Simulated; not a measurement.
# Cu2CaS2, a composed functional: a self-consistent calculation at fixed positions

Program: an electronic-structure code (development build), plane waves with its own PAW datasets. The cell is strained, with displaced atoms. It was generated, and needn't be a real material.

## Input

Lengths are in Å, energies in eV and positions fractional. Keys for the starting density, mixing and convergence are left out.

```yaml
crystal:
  lattice:
    - [1.996357, 3.462349, 0.039161]
    - [-2.012092, 3.471433, 0.029749]
    - [0.015582, 0.065868, 6.541691]
  atoms:
    - { symbol: Cu, position: [0.325996, 0.359278, 0.369383], spin: 1.0 }
    - { symbol: Cu, position: [0.693223, 0.663786, 0.617003], spin: 1.0 }
    - { symbol: Ca, position: [0.00631, 0.998087, 0.003913] }
    - { symbol: S, position: [0.282545, 0.387924, 0.71899] }
    - { symbol: S, position: [0.760656, 0.593076, 0.236206] }
kpoints:
  mp_grid: { grid: [3, 3, 2], shift: [0, 0, 0] }
magnetization:
  spin_polarized: true
scf:
  occupations: { method: fermi_dirac }
hamiltonian:
  pseudopotentials: { kind: paw }
  xc: { preset: r2scan0, exx: 0.154 }
basis:
  ecutwfc: 500
```

## Result

The hybrid ran on the mesh above. Its free energy and density were then corrected to a 5×5×3 mesh, by adding the change that an r2SCAN run showed between the two meshes.

- Free energy: -16897.8795 eV per cell, -3379.5759 eV per atom (its zero depends on the PAW datasets)
- Valence electrons: 60
- k-points at the start of the run: 10
- Spin: collinear, with every site's spin moment under 0.01 μB

Electrons near each atom are the smooth valence density's integral over a sphere (radii in Å: Cu 1.40, Ca 1.40, S 1.32). The spheres may overlap, only waves up to 11 Å⁻¹ are summed, and the values aren't ionic charges.

| Atom | Electrons |
|---|---|
| Cu 1 | 18.68 |
| Cu 2 | 18.60 |
| Ca 3 | 8.44 |
| S 4 | 5.55 |
| S 5 | 5.57 |

Long-wave Fourier components of the smooth valence density, as its integral over the cell times exp(-iG·r), in electrons:

| h k l | d, Å | Re | Im |
|---|---|---|---|
| 0 0 1 | 6.541 | -17.4 | -1.36 |
| 0 1 0 | 3.477 | -16.9 | 1.06 |
| 1 1 0 | 3.466 | -13.2 | 2.19 |
| 1 0 0 | 3.463 | -6.65 | 0.60 |
| 0 0 2 | 3.270 | 0.55 | -1.98 |
| 1 1 1 | 3.088 | 29.7 | -3.18 |
| 1 0 1 | 3.079 | 0.80 | -0.15 |
| 0 1 1 | 3.078 | 4.30 | 0.79 |
| 0 1 -1 | 3.063 | 31.4 | -2.88 |
| 1 0 -1 | 3.043 | 27.6 | -1.39 |
| 1 1 -1 | 3.038 | 3.36 | 0.17 |
| 1 1 2 | 2.403 | -16.1 | 1.14 |
| 1 0 2 | 2.395 | 28.2 | 0.15 |
| 0 1 2 | 2.389 | 27.7 | 0.89 |

This state isn't known to be the ground state.
